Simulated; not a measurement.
# K2SnCl6, PBE: a self-consistent calculation at fixed positions

Program: an electronic-structure code (development build), plane waves with its own PAW datasets. The cell is strained, with displaced atoms. It was generated, and needn't be a real material.

## Input

Lengths are in Å, energies in eV and positions fractional. Keys for the starting density, mixing and convergence are left out.

```yaml
crystal:
  lattice:
    - [-0.033389, 4.956714, 4.988637]
    - [5.005761, -0.036171, 4.991419]
    - [5.003358, 4.957094, -0.033769]
  atoms:
    - { symbol: K, position: [0.254371, 0.23331, 0.257483] }
    - { symbol: K, position: [0.695434, 0.764482, 0.765644] }
    - { symbol: Sn, position: [0.005207, 0.023797, 0.968788] }
    - { symbol: Cl, position: [0.726768, 0.261258, 0.242294] }
    - { symbol: Cl, position: [0.261972, 0.782015, 0.219233] }
    - { symbol: Cl, position: [0.256975, 0.735308, 0.764422] }
    - { symbol: Cl, position: [0.762227, 0.235253, 0.762707] }
    - { symbol: Cl, position: [0.226346, 0.247337, 0.756333] }
    - { symbol: Cl, position: [0.714749, 0.757874, 0.270446] }
kpoints:
  mp_grid: { grid: [3, 3, 3], shift: [0.0, 0.5, 0.5] }
magnetization:
  spin_polarized: false
scf:
  occupations: { method: fermi_dirac }
  lower_state_search: "off"
hamiltonian:
  pseudopotentials: { kind: paw }
  xc: pbe
basis:
  ecutwfc: 420
```

## Result

- Free energy: -15588.9168 eV per cell, -1732.1019 eV per atom (its zero depends on the PAW datasets)
- Energy extrapolated to zero smearing: -15588.9168 eV per cell
- Valence electrons: 74
- k-points at the start of the run: 14
- Spin: not polarised

Electrons near each atom are the smooth valence density's integral over a sphere (radii in Å: K 1.40, Sn 1.40, Cl 1.28). The spheres may overlap, only waves up to 11 Å⁻¹ are summed, and the values aren't ionic charges.

| Atom | Electrons |
|---|---|
| K 1 | 7.78 |
| K 2 | 7.79 |
| Sn 3 | 12.40 |
| Cl 4 | 6.19 |
| Cl 5 | 6.20 |
| Cl 6 | 6.21 |
| Cl 7 | 6.31 |
| Cl 8 | 6.32 |
| Cl 9 | 6.16 |

Long-wave Fourier components of the smooth valence density, as its integral over the cell times exp(-iG·r), in electrons:

| h k l | d, Å | Re | Im |
|---|---|---|---|
| 0 1 0 | 5.791 | 14.0 | -1.67 |
| 0 0 1 | 5.787 | 13.6 | 2.12 |
| 1 0 0 | 5.786 | 7.33 | -0.85 |
| 1 1 1 | 5.735 | 13.8 | 0.34 |
| 0 1 1 | 5.021 | 8.10 | 0.45 |
| 1 1 0 | 5.007 | 8.06 | -6.88 |
| 1 0 1 | 4.975 | 8.12 | 2.26 |
| 1 0 -1 | 3.556 | 11.2 | -3.59 |
| 1 -1 0 | 3.547 | 11.2 | 4.28 |
| 0 1 -1 | 3.542 | 11.6 | -1.59 |
| 1 2 1 | 3.534 | 11.6 | -2.21 |
| 1 1 2 | 3.521 | 11.8 | 2.10 |
| 2 1 1 | 3.516 | 11.3 | 2.33 |
| 1 -1 -1 | 3.034 | 11.2 | -0.15 |

This state isn't known to be the ground state.
